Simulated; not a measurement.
# Rh4Sr2B4, PBE: a self-consistent calculation at fixed positions

Program: an electronic-structure code (development build), plane waves with its own PAW datasets. The cell matches entry 7209441 of the Crystallography Open Database, at 0.986 times its volume per atom.

## Input

Lengths are in Å, energies in eV and positions fractional. Keys for the starting density, mixing and convergence are left out.

```yaml
crystal:
  lattice:
    - [0.0, 4.676823, 2.98005]
    - [0.0, -4.676823, 2.98005]
    - [5.310251, 0.0, -2.98005]
  atoms:
    - { symbol: Rh, position: [0.3699, 0.3699, 0.7398] }
    - { symbol: Rh, position: [0.6301, 0.6301, 0.2602] }
    - { symbol: Rh, position: [0.3801, 0.8801, 0.7602] }
    - { symbol: Rh, position: [0.1199, 0.6199, 0.2398] }
    - { symbol: Sr, position: [0.0, 0.0, 0.0] }
    - { symbol: Sr, position: [0.75, 0.25, 0.5] }
    - { symbol: B, position: [0.328, 0.672, 0.0] }
    - { symbol: B, position: [0.672, 0.328, 0.0] }
    - { symbol: B, position: [0.422, 0.578, 0.5] }
    - { symbol: B, position: [0.078, 0.922, 0.5] }
kpoints:
  mp_grid: { grid: [4, 4, 4], shift: [0.5, 0.5, 0.0] }
magnetization:
  spin_polarized: false
scf:
  occupations: { method: fermi_dirac }
  lower_state_search: "off"
hamiltonian:
  pseudopotentials: { kind: paw }
  xc: pbe
basis:
  ecutwfc: 420
```

## Result

- Free energy: -33329.2053 eV per cell, -3332.9205 eV per atom (its zero depends on the PAW datasets)
- Energy extrapolated to zero smearing: -33329.1697 eV per cell
- Valence electrons: 100
- k-points at the start of the run: 15
- Spin: not polarised

Electrons near each atom are the smooth valence density's integral over a sphere (radii in Å: Rh 1.40, Sr 1.40, B 1.15). The spheres may overlap, only waves up to 11 Å⁻¹ are summed, and the values aren't ionic charges.

| Atom | Electrons |
|---|---|
| Rh 1 | 16.74 |
| Rh 2 | 16.74 |
| Rh 3 | 16.74 |
| Rh 4 | 16.74 |
| Sr 5 | 8.14 |
| Sr 6 | 8.14 |
| B 7 | 3.04 |
| B 8 | 3.04 |
| B 9 | 3.04 |
| B 10 | 3.04 |

Long-wave Fourier components of the smooth valence density, as its integral over the cell times exp(-iG·r), in electrons:

| h k l | d, Å | Re | Im |
|---|---|---|---|
| 0 1 0 | 4.543 | -14.0 | 14.0 |
| 0 1 -1 | 4.543 | -14.0 | -14.0 |
| 1 0 0 | 4.543 | -14.0 | -14.0 |
| 1 0 -1 | 4.543 | -14.0 | 14.0 |
| 1 -1 1 | 3.510 | 3.99 | 0.00 |
| 1 -1 -1 | 3.510 | 3.99 | 0.00 |
| 0 1 1 | 2.894 | 19.2 | 19.2 |
| 0 1 -2 | 2.894 | 19.2 | -19.2 |
| 1 0 1 | 2.894 | 19.2 | -19.2 |
| 1 0 -2 | 2.894 | 19.2 | 19.2 |
| 1 -2 0 | 2.674 | -6.98 | 6.98 |
| 1 -2 1 | 2.674 | -6.98 | -6.98 |
| 2 -1 0 | 2.674 | -6.98 | 6.98 |
| 2 -1 -1 | 2.674 | -6.98 | -6.98 |

This state isn't known to be the ground state.
